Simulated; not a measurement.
# CsHgAl3O6N, r2SCAN: a self-consistent calculation at fixed positions

Program: an electronic-structure code (development build), plane waves with its own PAW datasets. The cell is a crystal's, with a point defect. It was generated, and needn't be a real material.

## Input

Lengths are in Å, energies in eV and positions fractional. Keys for the starting density, mixing and convergence are left out.

```yaml
crystal:
  lattice:
    - [5.729147, -0.00299, 0.003089]
    - [-0.00299, 5.760908, 0.007958]
    - [0.003089, 0.007958, 5.741333]
  atoms:
    - { symbol: Cs, position: [0.999142, 0.012141, 0.996779] }
    - { symbol: Hg, position: [0.50533, 0.49735, 0.491883] }
    - { symbol: Al, position: [0.991488, 0.500497, 0.496312] }
    - { symbol: Al, position: [0.499804, 0.001552, 0.505834] }
    - { symbol: Al, position: [0.506297, 0.503383, 0.997162] }
    - { symbol: O, position: [0.003303, 0.241604, 0.512115] }
    - { symbol: O, position: [0.998897, 0.764544, 0.499462] }
    - { symbol: O, position: [0.505139, 0.001715, 0.245352] }
    - { symbol: O, position: [0.501981, 0.004678, 0.755389] }
    - { symbol: O, position: [0.238302, 0.496557, 0.996053] }
    - { symbol: O, position: [0.76338, 0.500417, 0.008468] }
    - { symbol: "N", position: [0.445743, 0.24377, 0.241193] }
kpoints:
  mp_grid: { grid: [3, 3, 3], shift: [0.5, 0.5, 0.0] }
magnetization:
  spin_polarized: false
scf:
  occupations: { method: fermi_dirac, width: 0.0286 }
  lower_state_search: "off"
hamiltonian:
  pseudopotentials: { kind: paw }
  xc: r2scan
basis:
  ecutwfc: 500
```

## Result

- Free energy: -24920.0094 eV per cell, -2076.6674 eV per atom (its zero depends on the PAW datasets)
- Energy extrapolated to zero smearing: -24919.9951 eV per cell
- Valence electrons: 79
- k-points at the start of the run: 14
- Spin: not polarised

Electrons near each atom are the smooth valence density's integral over a sphere (radii in Å: Cs 1.40, Hg 1.40, Al 1.40, O 0.95, N 1.02). The spheres may overlap, only waves up to 11 Å⁻¹ are summed, and the values aren't ionic charges.

| Atom | Electrons |
|---|---|
| Cs 1 | 6.70 |
| Hg 2 | 18.68 |
| Al 3 | 5.20 |
| Al 4 | 5.79 |
| Al 5 | 5.45 |
| O 6 | 5.76 |
| O 7 | 5.72 |
| O 8 | 5.93 |
| O 9 | 5.81 |
| O 10 | 5.69 |
| O 11 | 5.75 |
| N 12 | 4.93 |

Long-wave Fourier components of the smooth valence density, as its integral over the cell times exp(-iG·r), in electrons:

| h k l | d, Å | Re | Im |
|---|---|---|---|
| 0 1 0 | 5.761 | -11.6 | -5.54 |
| 0 0 1 | 5.741 | -11.7 | -4.54 |
| 1 0 0 | 5.729 | -15.3 | -0.51 |
| 0 1 1 | 4.072 | 4.53 | 0.87 |
| 1 -1 0 | 4.064 | 9.97 | -4.18 |
| 0 1 -1 | 4.061 | 11.3 | -1.69 |
| 1 1 0 | 4.060 | 6.77 | 3.35 |
| 1 0 1 | 4.058 | 7.77 | 4.06 |
| 1 0 -1 | 4.053 | 9.27 | -5.00 |
| 1 1 1 | 3.319 | -6.45 | 0.57 |
| 1 -1 -1 | 3.319 | -5.71 | 2.72 |
| 1 -1 1 | 3.315 | -13.7 | -1.15 |
| 1 1 -1 | 3.311 | -13.0 | -0.16 |
| 0 2 0 | 2.880 | 21.4 | 0.09 |

This state isn't known to be the ground state.
